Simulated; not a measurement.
# S5In2Mo2, PBE: a self-consistent calculation at fixed positions

Program: an electronic-structure code (development build), plane waves with its own PAW datasets. The cell is a known structure type with other elements put in, then strained and with its atoms displaced. It was generated, and needn't be a real material.

## Input

Lengths are in Å, energies in eV and positions fractional. Keys for the starting density, mixing and convergence are left out.

```yaml
crystal:
  lattice:
    - [3.847341, 0.008915, 0.000458]
    - [-1.915949, 3.343807, 0.00094]
    - [-1.919263, 1.117037, 15.478838]
  atoms:
    - { symbol: S, position: [0.581543, 0.35985, 0.813846] }
    - { symbol: S, position: [0.458373, 0.491685, 0.402829] }
    - { symbol: S, position: [0.737271, 0.272773, 0.240742] }
    - { symbol: S, position: [0.011791, 0.014025, 0.020669] }
    - { symbol: S, position: [0.852986, 0.117912, 0.604162] }
    - { symbol: In, position: [0.109027, 0.914561, 0.313215] }
    - { symbol: In, position: [0.930459, 0.096534, 0.766535] }
    - { symbol: Mo, position: [0.683812, 0.292944, 0.063627] }
    - { symbol: Mo, position: [0.553615, 0.524488, 0.567064] }
kpoints:
  mp_grid: { grid: [5, 5, 2], shift: [0.5, 0.5, 0.5] }
magnetization:
  spin_polarized: false
scf:
  occupations: { method: fermi_dirac }
  lower_state_search: "off"
hamiltonian:
  pseudopotentials: { kind: paw }
  xc: pbe
basis:
  ecutwfc: 420
```

## Result

- Free energy: -25617.5307 eV per cell, -2846.3923 eV per atom (its zero depends on the PAW datasets)
- Energy extrapolated to zero smearing: -25617.4094 eV per cell
- Valence electrons: 84
- k-points at the start of the run: 25
- Spin: not polarised

Electrons near each atom are the smooth valence density's integral over a sphere (radii in Å: S 1.32, In 1.40, Mo 1.40). The spheres may overlap, only waves up to 11 Å⁻¹ are summed, and the values aren't ionic charges.

| Atom | Electrons |
|---|---|
| S 1 | 5.59 |
| S 2 | 5.37 |
| S 3 | 5.43 |
| S 4 | 5.66 |
| S 5 | 5.88 |
| In 6 | 11.59 |
| In 7 | 11.80 |
| Mo 8 | 12.67 |
| Mo 9 | 12.88 |

Long-wave Fourier components of the smooth valence density, as its integral over the cell times exp(-iG·r), in electrons:

| h k l | d, Å | Re | Im |
|---|---|---|---|
| 0 0 1 | 15.479 | -4.48 | 0.14 |
| 0 0 2 | 7.739 | -2.98 | -6.01 |
| 0 0 3 | 5.160 | 9.34 | -4.86 |
| 0 0 4 | 3.870 | 7.35 | -35.7 |
| 0 1 0 | 3.339 | 2.91 | -15.4 |
| 1 0 0 | 3.334 | 1.19 | 15.0 |
| 1 -1 -1 | 3.321 | 1.37 | -12.7 |
| 0 1 1 | 3.314 | 11.6 | -11.4 |
| 1 0 -1 | 3.308 | 12.0 | 6.40 |
| 1 -1 0 | 3.296 | 11.9 | -7.48 |
| 0 1 -1 | 3.216 | 1.32 | -9.16 |
| 1 0 1 | 3.213 | -1.33 | 5.70 |
| 1 -1 -2 | 3.200 | -2.05 | -6.51 |
| 0 1 2 | 3.151 | -20.9 | 7.48 |

This state isn't known to be the ground state.
